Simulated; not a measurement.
# ScF6Zn2K, PBE: a self-consistent calculation at fixed positions

Program: an electronic-structure code (development build), plane waves with its own PAW datasets. The cell is a known structure type with other elements put in, then strained and with its atoms displaced. It was generated, and needn't be a real material.

## Input

Lengths are in Å, energies in eV and positions fractional. Keys for the starting density, mixing and convergence are left out.

```yaml
crystal:
  lattice:
    - [-0.043444, 5.672671, -0.092819]
    - [5.830523, -0.043444, 0.0619]
    - [2.849706, 2.880342, -4.050195]
  atoms:
    - { symbol: Sc, position: [0.990954, 0.009943, 0.00734] }
    - { symbol: F, position: [0.218451, 0.222941, 0.558898] }
    - { symbol: F, position: [0.769713, 0.783246, 0.44621] }
    - { symbol: F, position: [0.244811, 0.208074, 0.0045] }
    - { symbol: F, position: [0.191219, 0.754078, 0.999622] }
    - { symbol: F, position: [0.768378, 0.800368, 0.986183] }
    - { symbol: F, position: [0.8078, 0.25153, 0.981582] }
    - { symbol: Zn, position: [0.250895, 0.74069, 0.51761] }
    - { symbol: Zn, position: [0.7381, 0.251893, 0.506412] }
    - { symbol: K, position: [0.507464, 0.500441, 0.005471] }
kpoints:
  mp_grid: { grid: [4, 4, 5], shift: [0.5, 0.0, 0.0] }
magnetization:
  spin_polarized: false
scf:
  occupations: { method: fermi_dirac, width: 0.0103 }
  lower_state_search: "off"
hamiltonian:
  pseudopotentials: { kind: paw }
  xc: pbe
basis:
  ecutwfc: 420
```

## Result

- Free energy: -15164.5255 eV per cell, -1516.4526 eV per atom (its zero depends on the PAW datasets)
- Energy extrapolated to zero smearing: -15164.5240 eV per cell
- Valence electrons: 86
- k-points at the start of the run: 40
- Spin: not polarised

Electrons near each atom are the smooth valence density's integral over a sphere (radii in Å: Sc 1.40, F 0.96, Zn 1.40, K 1.40). The spheres may overlap, only waves up to 11 Å⁻¹ are summed, and the values aren't ionic charges.

| Atom | Electrons |
|---|---|
| Sc 1 | 12.55 |
| F 2 | 6.79 |
| F 3 | 6.80 |
| F 4 | 6.78 |
| F 5 | 6.75 |
| F 6 | 6.78 |
| F 7 | 6.82 |
| Zn 8 | 10.58 |
| Zn 9 | 10.58 |
| K 10 | 8.28 |

Long-wave Fourier components of the smooth valence density, as its integral over the cell times exp(-iG·r), in electrons:

| h k l | d, Å | Re | Im |
|---|---|---|---|
| 0 1 0 | 4.772 | 6.96 | -0.65 |
| 1 0 1 | 4.711 | 9.56 | 0.87 |
| 0 1 1 | 4.678 | 7.29 | -0.63 |
| 1 0 0 | 4.569 | 8.20 | 0.78 |
| 1 -1 0 | 4.094 | 8.18 | 0.72 |
| 1 1 1 | 4.035 | 7.55 | 0.41 |
| 0 0 1 | 4.032 | 8.31 | 2.13 |
| 1 -1 1 | 2.929 | 17.7 | -2.06 |
| 0 2 1 | 2.914 | 18.2 | -2.36 |
| 1 1 2 | 2.864 | 17.1 | -1.35 |
| 1 1 0 | 2.840 | 17.2 | 1.02 |
| 2 0 1 | 2.835 | 18.8 | 0.35 |
| 1 -1 -1 | 2.820 | 17.7 | 1.52 |
| 1 -2 0 | 2.506 | 6.03 | 1.21 |

This state isn't known to be the ground state.
